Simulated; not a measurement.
# Dy4In2Li4, PBE: a self-consistent calculation at fixed positions

Program: an electronic-structure code (development build), plane waves with its own PAW datasets. The cell is a known structure type with other elements put in, then strained and with its atoms displaced. It was generated, and needn't be a real material.

## Input

Lengths are in Å, energies in eV and positions fractional. Keys for the starting density, mixing and convergence are left out.

```yaml
crystal:
  lattice:
    - [6.888913, -0.008945, 0.024122]
    - [-0.008945, 6.831643, 0.041388]
    - [0.013785, 0.023651, 3.972644]
  atoms:
    - { symbol: Dy, position: [0.178719, 0.654191, 0.459839] }
    - { symbol: Dy, position: [0.319536, 0.150912, 0.507736] }
    - { symbol: Dy, position: [0.817392, 0.321859, 0.459128] }
    - { symbol: Dy, position: [0.641343, 0.799229, 0.563994] }
    - { symbol: In, position: [0.983537, 0.010339, 0.998315] }
    - { symbol: In, position: [0.507773, 0.520182, 0.002864] }
    - { symbol: Li, position: [0.391326, 0.872739, 0.984801] }
    - { symbol: Li, position: [0.126521, 0.359597, 0.953886] }
    - { symbol: Li, position: [0.610118, 0.115873, 0.006258] }
    - { symbol: Li, position: [0.861813, 0.643778, 0.965085] }
kpoints:
  mp_grid: { grid: [3, 3, 5], shift: [0.0, 0.5, 0.5] }
magnetization:
  spin_polarized: false
scf:
  occupations: { method: fermi_dirac }
  lower_state_search: "off"
hamiltonian:
  pseudopotentials: { kind: paw }
  xc: pbe
basis:
  ecutwfc: 420
```

## Result

- Free energy: -54419.4529 eV per cell, -5441.9453 eV per atom (its zero depends on the PAW datasets)
- Energy extrapolated to zero smearing: -54417.9861 eV per cell
- Valence electrons: 118
- k-points at the start of the run: 23
- Spin: not polarised

Electrons near each atom are the smooth valence density's integral over a sphere (radii in Å: Dy 1.40, In 1.40, Li 1.40). The spheres may overlap, only waves up to 11 Å⁻¹ are summed, and the values aren't ionic charges.

| Atom | Electrons |
|---|---|
| Dy 1 | 18.00 |
| Dy 2 | 18.04 |
| Dy 3 | 18.01 |
| Dy 4 | 18.15 |
| In 5 | 11.68 |
| In 6 | 11.80 |
| Li 7 | 3.33 |
| Li 8 | 3.13 |
| Li 9 | 3.13 |
| Li 10 | 3.20 |

Long-wave Fourier components of the smooth valence density, as its integral over the cell times exp(-iG·r), in electrons:

| h k l | d, Å | Re | Im |
|---|---|---|---|
| 1 0 0 | 6.889 | -4.39 | -0.23 |
| 0 1 0 | 6.831 | -1.49 | 2.08 |
| 1 -1 0 | 4.857 | 0.95 | 4.29 |
| 1 1 0 | 4.844 | 2.49 | -8.97 |
| 0 0 1 | 3.972 | -30.3 | 0.24 |
| 0 1 1 | 3.452 | -3.03 | 5.99 |
| 1 0 1 | 3.452 | -1.21 | -1.84 |
| 2 0 0 | 3.444 | -12.3 | -2.47 |
| 1 0 -1 | 3.431 | 5.34 | 9.76 |
| 0 1 -1 | 3.416 | 7.01 | -4.40 |
| 0 2 0 | 3.416 | -13.2 | -10.3 |
| 1 1 1 | 3.092 | 23.3 | -5.78 |
| 1 -1 -1 | 3.080 | 27.6 | -7.69 |
| 2 -1 0 | 3.079 | -28.4 | 0.14 |

This state isn't known to be the ground state.
